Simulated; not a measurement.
# Ag2Hg4Ti2, PBE: a self-consistent calculation at fixed positions

Program: an electronic-structure code (development build), plane waves with its own PAW datasets. The cell is strained, with displaced atoms. It was generated, and needn't be a real material.

## Input

Lengths are in Å, energies in eV and positions fractional. Keys for the starting density, mixing and convergence are left out.

```yaml
crystal:
  lattice:
    - [3.996523, 0.097857, 0.029773]
    - [0.126984, 4.112821, 4.21284]
    - [-0.06873, -4.177315, 4.278765]
  atoms:
    - { symbol: Ag, position: [0.007057, 0.984584, 0.99449] }
    - { symbol: Ag, position: [0.981509, 0.499031, 0.477123] }
    - { symbol: Hg, position: [0.055196, 0.539271, 0.002609] }
    - { symbol: Hg, position: [0.00861, 0.026807, 0.500284] }
    - { symbol: Hg, position: [0.428793, 0.260871, 0.225996] }
    - { symbol: Hg, position: [0.439191, 0.747994, 0.757852] }
    - { symbol: Ti, position: [0.471943, 0.787552, 0.247816] }
    - { symbol: Ti, position: [0.472927, 0.296418, 0.70184] }
kpoints:
  mp_grid: { grid: [5, 3, 3], shift: [0.5, 0.5, 0.5] }
magnetization:
  spin_polarized: false
scf:
  occupations: { method: fermi_dirac }
  lower_state_search: "off"
hamiltonian:
  pseudopotentials: { kind: paw }
  xc: pbe
basis:
  ecutwfc: 420
```

## Result

- Free energy: -75430.3435 eV per cell, -9428.7929 eV per atom (its zero depends on the PAW datasets)
- Energy extrapolated to zero smearing: -75430.2021 eV per cell
- Valence electrons: 142
- k-points at the start of the run: 23
- Spin: not polarised

Electrons near each atom are the smooth valence density's integral over a sphere (radii in Å: Ag 1.40, Hg 1.40, Ti 1.40). The spheres may overlap, only waves up to 11 Å⁻¹ are summed, and the values aren't ionic charges.

| Atom | Electrons |
|---|---|
| Ag 1 | 18.31 |
| Ag 2 | 18.30 |
| Hg 3 | 19.01 |
| Hg 4 | 18.85 |
| Hg 5 | 18.90 |
| Hg 6 | 18.93 |
| Ti 7 | 10.86 |
| Ti 8 | 10.83 |

Long-wave Fourier components of the smooth valence density, as its integral over the cell times exp(-iG·r), in electrons:

| h k l | d, Å | Re | Im |
|---|---|---|---|
| 0 0 1 | 5.977 | 0.69 | -2.40 |
| 0 1 0 | 5.881 | -1.75 | 3.06 |
| 0 1 1 | 4.245 | -13.2 | 8.34 |
| 0 1 -1 | 4.141 | 14.2 | 9.83 |
| 1 0 0 | 3.993 | 14.0 | -20.1 |
| 1 1 0 | 3.374 | 2.79 | 3.70 |
| 1 0 -1 | 3.358 | -0.13 | -5.05 |
| 1 0 1 | 3.283 | -1.50 | -8.46 |
| 1 -1 0 | 3.237 | 2.03 | 0.50 |
| 0 0 2 | 2.988 | 12.1 | -2.89 |
| 1 1 -1 | 2.946 | -6.88 | -2.16 |
| 0 2 0 | 2.941 | 10.3 | 1.26 |
| 1 1 1 | 2.930 | 10.4 | 23.4 |
| 1 -1 -1 | 2.887 | 9.25 | 2.37 |

This state isn't known to be the ground state.
